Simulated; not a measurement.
# F6MgPt, a composed functional: a self-consistent calculation at fixed positions

Program: an electronic-structure code (development build), plane waves with its own PAW datasets. The cell is a known structure type with other elements put in, at an estimated volume. It was generated, and needn't be a real material.

## Input

Lengths are in Å, energies in eV and positions fractional. Keys for the starting density, mixing and convergence are left out.

```yaml
crystal:
  lattice:
    - [5.036943, 0.0, 0.0]
    - [-2.518472, 4.362123, 0.0]
    - [-2.518472, 1.454041, 4.797132]
  atoms:
    - { symbol: F, position: [0.248, 0.085, 0.787] }
    - { symbol: F, position: [0.915, 0.376, 0.787] }
    - { symbol: F, position: [0.624, 0.752, 0.787] }
    - { symbol: F, position: [0.752, 0.915, 0.213] }
    - { symbol: F, position: [0.085, 0.624, 0.213] }
    - { symbol: F, position: [0.376, 0.248, 0.213] }
    - { symbol: Mg, position: [0.5, 0.5, 0.5] }
    - { symbol: Pt, position: [0.0, 0.0, 0.0] }
kpoints:
  mp_grid: { grid: [4, 4, 4], shift: [0.0, 0.0, 0.5] }
magnetization:
  spin_polarized: false
scf:
  occupations: { method: gaussian, width: 0.0497 }
  lower_state_search: "off"
hamiltonian:
  pseudopotentials: { kind: paw }
  xc: { exchange: slater, correlation: vwn5 }
basis:
  ecutwfc: 420
```

## Result

- Free energy: -18910.2922 eV per cell, -2363.7865 eV per atom (its zero depends on the PAW datasets)
- Energy extrapolated to zero smearing: -18910.2922 eV per cell
- Valence electrons: 70
- k-points at the start of the run: 12
- Spin: not polarised

Electrons near each atom are the smooth valence density's integral over a sphere (radii in Å: F 0.96, Mg 1.40, Pt 1.40). The spheres may overlap, only waves up to 11 Å⁻¹ are summed, and the values aren't ionic charges.

| Atom | Electrons |
|---|---|
| F 1 | 6.74 |
| F 2 | 6.74 |
| F 3 | 6.74 |
| F 4 | 6.74 |
| F 5 | 6.74 |
| F 6 | 6.74 |
| Mg 7 | 8.90 |
| Pt 8 | 18.25 |

Long-wave Fourier components of the smooth valence density, as its integral over the cell times exp(-iG·r), in electrons:

| h k l | d, Å | Re | Im |
|---|---|---|---|
| 0 0 1 | 4.797 | 14.8 | 0.00 |
| 0 1 0 | 4.175 | 7.37 | 0.00 |
| 1 0 0 | 4.175 | 7.37 | 0.00 |
| 1 -1 -1 | 4.175 | 7.37 | 0.00 |
| 0 1 1 | 3.730 | 22.8 | 0.00 |
| 1 0 -1 | 3.730 | 22.8 | 0.00 |
| 1 -1 0 | 3.730 | 22.8 | 0.00 |
| 0 1 -1 | 2.776 | 14.8 | 0.00 |
| 1 0 1 | 2.776 | 14.8 | 0.00 |
| 1 -1 -2 | 2.776 | 14.8 | 0.00 |
| 1 1 0 | 2.518 | 1.21 | 0.00 |
| 1 -2 -1 | 2.518 | 1.21 | 0.00 |
| 2 -1 -1 | 2.518 | 1.21 | 0.00 |
| 1 -1 1 | 2.402 | 1.50 | 0.00 |

This state isn't known to be the ground state.
